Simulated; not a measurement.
# P4Be2, PBE: a self-consistent calculation at fixed positions

Program: an electronic-structure code (development build), plane waves with its own PAW datasets. The cell is a known structure type with other elements put in, then strained and with its atoms displaced. It was generated, and needn't be a real material.

## Input

Lengths are in Å, energies in eV and positions fractional. Keys for the starting density, mixing and convergence are left out.

```yaml
crystal:
  lattice:
    - [3.363675, 0.002206, 0.061741]
    - [0.002206, 3.424164, 0.031929]
    - [0.126454, 0.065395, 6.789813]
  atoms:
    - { symbol: P, position: [0.043529, 0.494691, 0.322943] }
    - { symbol: P, position: [0.502731, 0.001053, 0.678369] }
    - { symbol: P, position: [0.961677, 0.028638, 0.031555] }
    - { symbol: P, position: [0.541682, 0.539583, 0.997102] }
    - { symbol: Be, position: [0.039204, 0.631432, 0.733522] }
    - { symbol: Be, position: [0.420479, 0.061327, 0.271246] }
kpoints:
  mp_grid: { grid: [5, 5, 3], shift: [0.5, 0.0, 0.0] }
magnetization:
  spin_polarized: false
scf:
  occupations: { method: fermi_dirac }
  lower_state_search: "off"
hamiltonian:
  pseudopotentials: { kind: paw }
  xc: pbe
basis:
  ecutwfc: 420
```

## Result

- Free energy: -3204.5711 eV per cell, -534.0952 eV per atom (its zero depends on the PAW datasets)
- Energy extrapolated to zero smearing: -3204.5363 eV per cell
- Valence electrons: 24
- k-points at the start of the run: 38
- Spin: not polarised

Electrons near each atom are the smooth valence density's integral over a sphere (radii in Å: P 1.39, Be 1.31). The spheres may overlap, only waves up to 11 Å⁻¹ are summed, and the values aren't ionic charges.

| Atom | Electrons |
|---|---|
| P 1 | 4.57 |
| P 2 | 4.50 |
| P 3 | 4.99 |
| P 4 | 4.92 |
| Be 5 | 2.13 |
| Be 6 | 2.30 |

Long-wave Fourier components of the smooth valence density, as its integral over the cell times exp(-iG·r), in electrons:

| h k l | d, Å | Re | Im |
|---|---|---|---|
| 0 0 1 | 6.785 | 4.02 | -0.70 |
| 0 1 0 | 3.424 | 0.28 | 0.36 |
| 0 0 2 | 3.393 | -0.01 | -0.70 |
| 1 0 0 | 3.362 | -0.02 | -0.09 |
| 0 1 1 | 3.080 | -0.92 | 2.23 |
| 1 0 1 | 3.058 | -0.58 | -1.42 |
| 0 1 -1 | 3.034 | 0.84 | -1.90 |
| 1 0 -1 | 2.969 | 0.56 | 3.53 |
| 1 0 2 | 2.433 | 0.32 | 1.94 |
| 0 1 2 | 2.433 | -0.09 | -1.93 |
| 1 1 0 | 2.400 | -0.27 | 0.00 |
| 1 -1 0 | 2.398 | -0.14 | 0.25 |
| 0 1 -2 | 2.387 | -0.24 | 1.77 |
| 1 0 -2 | 2.345 | -0.34 | -0.08 |

This state isn't known to be the ground state.
